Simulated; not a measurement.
# H2F4Na, r2SCAN: a self-consistent calculation at fixed positions

Program: an electronic-structure code (development build), plane waves with its own PAW datasets. The cell is a crystal's, with a point defect. It was generated, and needn't be a real material.

## Input

Lengths are in Å, energies in eV and positions fractional. Keys for the starting density, mixing and convergence are left out.

```yaml
crystal:
  lattice:
    - [5.310539, 2.983551, 0.062098]
    - [-1.775367, 2.992535, -0.029121]
    - [1.830354, 0.984898, 4.626455]
  atoms:
    - { symbol: H, position: [0.980567, 0.495256, 0.537271] }
    - { symbol: H, position: [0.516826, 0.018577, 0.482327] }
    - { symbol: F, position: [0.084577, 0.50313, 0.260448] }
    - { symbol: F, position: [0.586225, 0.010874, 0.25775] }
    - { symbol: F, position: [0.412752, 0.993096, 0.745035] }
    - { symbol: F, position: [0.910195, 0.495252, 0.775115] }
    - { symbol: Na, position: [0.47485, 0.488778, 0.009651] }
kpoints:
  mp_grid: { grid: [3, 5, 4], shift: [0.0, 0.0, 0.5] }
magnetization:
  spin_polarized: false
scf:
  occupations: { method: cold, width: 0.2865 }
  lower_state_search: "off"
hamiltonian:
  pseudopotentials: { kind: paw }
  xc: r2scan
basis:
  ecutwfc: 500
```

## Result

- Free energy: -4758.7676 eV per cell, -679.8239 eV per atom (its zero depends on the PAW datasets)
- Energy extrapolated to zero smearing: -4758.8157 eV per cell
- Valence electrons: 39
- k-points at the start of the run: 30
- Spin: not polarised

Electrons near each atom are the smooth valence density's integral over a sphere (radii in Å: H 0.66, F 0.96, Na 1.40). The spheres may overlap, only waves up to 11 Å⁻¹ are summed, and the values aren't ionic charges.

| Atom | Electrons |
|---|---|
| H 1 | 0.82 |
| H 2 | 1.00 |
| F 3 | 6.59 |
| F 4 | 6.77 |
| F 5 | 6.67 |
| F 6 | 6.67 |
| Na 7 | 8.34 |

Long-wave Fourier components of the smooth valence density, as its integral over the cell times exp(-iG·r), in electrons:

| h k l | d, Å | Re | Im |
|---|---|---|---|
| 1 0 0 | 5.530 | -7.80 | -0.94 |
| 1 0 1 | 4.614 | -6.53 | -0.11 |
| 0 0 1 | 4.605 | 6.48 | -0.44 |
| 0 1 0 | 3.478 | -6.94 | -0.77 |
| 2 0 1 | 2.986 | -13.7 | 2.50 |
| 1 0 -1 | 2.978 | -5.75 | -1.02 |
| 1 -1 0 | 2.964 | -13.2 | 0.28 |
| 1 1 0 | 2.925 | -12.3 | 1.43 |
| 1 -1 1 | 2.816 | 17.5 | -0.28 |
| 0 1 -1 | 2.797 | -7.01 | -0.70 |
| 2 0 0 | 2.765 | 16.5 | 2.23 |
| 0 1 1 | 2.754 | -7.67 | -0.12 |
| 1 1 1 | 2.740 | 18.6 | 0.42 |
| 1 0 2 | 2.535 | -6.80 | 1.25 |

This state isn't known to be the ground state.
